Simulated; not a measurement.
# Nb5Ni4P3, r2SCAN: a self-consistent calculation at fixed positions

Program: an electronic-structure code (development build), plane waves with its own PAW datasets. The cell is a crystal's, with a point defect. It was generated, and needn't be a real material.

## Input

Lengths are in Å, energies in eV and positions fractional. Keys for the starting density, mixing and convergence are left out.

```yaml
crystal:
  lattice:
    - [0.027503, -0.00102, 3.531685]
    - [5.175443, -4.999678, 1.806027]
    - [4.914021, 4.765759, -1.728532]
  atoms:
    - { symbol: Nb, position: [0.523986, 0.016696, 0.99618] }
    - { symbol: Nb, position: [0.131296, 0.076973, 0.323392] }
    - { symbol: Nb, position: [0.203611, 0.652607, 0.074675] }
    - { symbol: Nb, position: [0.88911, 0.927865, 0.6663] }
    - { symbol: Nb, position: [0.768849, 0.318719, 0.918723] }
    - { symbol: Ni, position: [0.427204, 0.672656, 0.47682] }
    - { symbol: Ni, position: [0.096378, 0.522028, 0.693147] }
    - { symbol: Ni, position: [0.624098, 0.301764, 0.52838] }
    - { symbol: Ni, position: [0.938302, 0.452719, 0.306664] }
    - { symbol: P, position: [0.230685, 0.190747, 0.715068] }
    - { symbol: P, position: [0.813163, 0.795614, 0.32407] }
    - { symbol: P, position: [0.541027, 0.674119, 0.839769] }
kpoints:
  mp_grid: { grid: [5, 3, 3], shift: [0.0, 0.5, 0.5] }
magnetization:
  spin_polarized: false
scf:
  occupations: { method: fermi_dirac, width: 0.0661 }
  lower_state_search: "off"
hamiltonian:
  pseudopotentials: { kind: paw }
  xc: r2scan
basis:
  ecutwfc: 500
```

## Result

- Free energy: -48482.2034 eV per cell, -4040.1836 eV per atom (its zero depends on the PAW datasets)
- Energy extrapolated to zero smearing: -48482.1440 eV per cell
- Valence electrons: 152
- k-points at the start of the run: 23
- Spin: not polarised

Electrons near each atom are the smooth valence density's integral over a sphere (radii in Å: Nb 1.40, Ni 1.38, P 1.39). The spheres may overlap, only waves up to 11 Å⁻¹ are summed, and the values aren't ionic charges.

| Atom | Electrons |
|---|---|
| Nb 1 | 11.64 |
| Nb 2 | 11.25 |
| Nb 3 | 11.50 |
| Nb 4 | 11.38 |
| Nb 5 | 11.53 |
| Ni 6 | 18.14 |
| Ni 7 | 18.12 |
| Ni 8 | 18.00 |
| Ni 9 | 17.69 |
| P 10 | 5.55 |
| P 11 | 5.21 |
| P 12 | 5.33 |

Long-wave Fourier components of the smooth valence density, as its integral over the cell times exp(-iG·r), in electrons:

| h k l | d, Å | Re | Im |
|---|---|---|---|
| 0 1 0 | 7.181 | -25.4 | -2.50 |
| 0 0 1 | 6.851 | -25.3 | 4.65 |
| 0 1 1 | 5.040 | 16.7 | 0.17 |
| 0 1 -1 | 4.878 | 12.8 | 1.43 |
| 0 2 0 | 3.591 | 10.6 | -4.80 |
| 0 0 2 | 3.425 | 9.07 | 2.24 |
| 1 1 0 | 3.349 | 8.60 | 0.49 |
| 1 1 -1 | 3.321 | 8.69 | 0.86 |
| 1 0 0 | 3.321 | 7.44 | 2.08 |
| 1 0 -1 | 3.317 | 5.12 | 2.28 |
| 0 2 1 | 3.224 | 2.77 | -3.30 |
| 0 2 -1 | 3.139 | 11.5 | -1.60 |
| 0 1 2 | 3.132 | 13.2 | 0.67 |
| 0 1 -2 | 3.053 | -1.43 | 0.82 |

This state isn't known to be the ground state.
